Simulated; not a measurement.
# Y2Al2B2, PBE: a self-consistent calculation at fixed positions

Program: an electronic-structure code (development build), plane waves with its own PAW datasets. The cell is a known structure type with other elements put in, then strained and with its atoms displaced. It was generated, and needn't be a real material.

## Input

Lengths are in Å, energies in eV and positions fractional. Keys for the starting density, mixing and convergence are left out.

```yaml
crystal:
  lattice:
    - [3.47736, -0.080673, 0.045917]
    - [1.913877, -7.744818, 0.048445]
    - [-0.044489, 0.011371, -3.434599]
  atoms:
    - { symbol: "Y", position: [0.873622, 0.192091, 0.767296] }
    - { symbol: "Y", position: [0.073047, 0.817368, 0.272645] }
    - { symbol: Al, position: [0.31073, 0.392553, 0.225783] }
    - { symbol: Al, position: [0.688548, 0.576657, 0.725232] }
    - { symbol: B, position: [0.436141, 0.080136, 0.268981] }
    - { symbol: B, position: [0.570501, 0.936231, 0.745915] }
kpoints:
  mp_grid: { grid: [5, 3, 5], shift: [0.5, 0.5, 0.5] }
magnetization:
  spin_polarized: false
scf:
  occupations: { method: fermi_dirac }
  lower_state_search: "off"
hamiltonian:
  pseudopotentials: { kind: paw }
  xc: pbe
basis:
  ecutwfc: 420
```

## Result

- Free energy: -9084.2871 eV per cell, -1514.0479 eV per atom (its zero depends on the PAW datasets)
- Energy extrapolated to zero smearing: -9084.2182 eV per cell
- Valence electrons: 34
- k-points at the start of the run: 38
- Spin: not polarised

Electrons near each atom are the smooth valence density's integral over a sphere (radii in Å: Y 1.40, Al 1.40, B 1.15). The spheres may overlap, only waves up to 11 Å⁻¹ are summed, and the values aren't ionic charges.

| Atom | Electrons |
|---|---|
| Y 1 | 9.30 |
| Y 2 | 9.19 |
| Al 3 | 2.23 |
| Al 4 | 2.10 |
| B 5 | 2.81 |
| B 6 | 2.79 |

Long-wave Fourier components of the smooth valence density, as its integral over the cell times exp(-iG·r), in electrons:

| h k l | d, Å | Re | Im |
|---|---|---|---|
| 0 1 0 | 7.698 | 8.33 | -0.89 |
| 0 2 0 | 3.849 | -6.28 | 0.51 |
| 0 0 1 | 3.434 | -0.47 | 0.06 |
| 1 1 0 | 3.422 | 6.75 | 1.68 |
| 1 0 0 | 3.356 | 6.09 | 1.76 |
| 0 1 -1 | 3.143 | -8.51 | -1.07 |
| 0 1 1 | 3.129 | 7.88 | -1.62 |
| 1 2 0 | 2.940 | -3.37 | 0.26 |
| 1 -1 0 | 2.817 | -3.12 | -0.52 |
| 0 2 -1 | 2.570 | -4.69 | -0.48 |
| 0 3 0 | 2.566 | -7.62 | 0.66 |
| 0 2 1 | 2.555 | 4.57 | -0.74 |
| 1 1 -1 | 2.457 | -4.31 | -1.11 |
| 1 0 -1 | 2.429 | 5.47 | 1.28 |

This state isn't known to be the ground state.
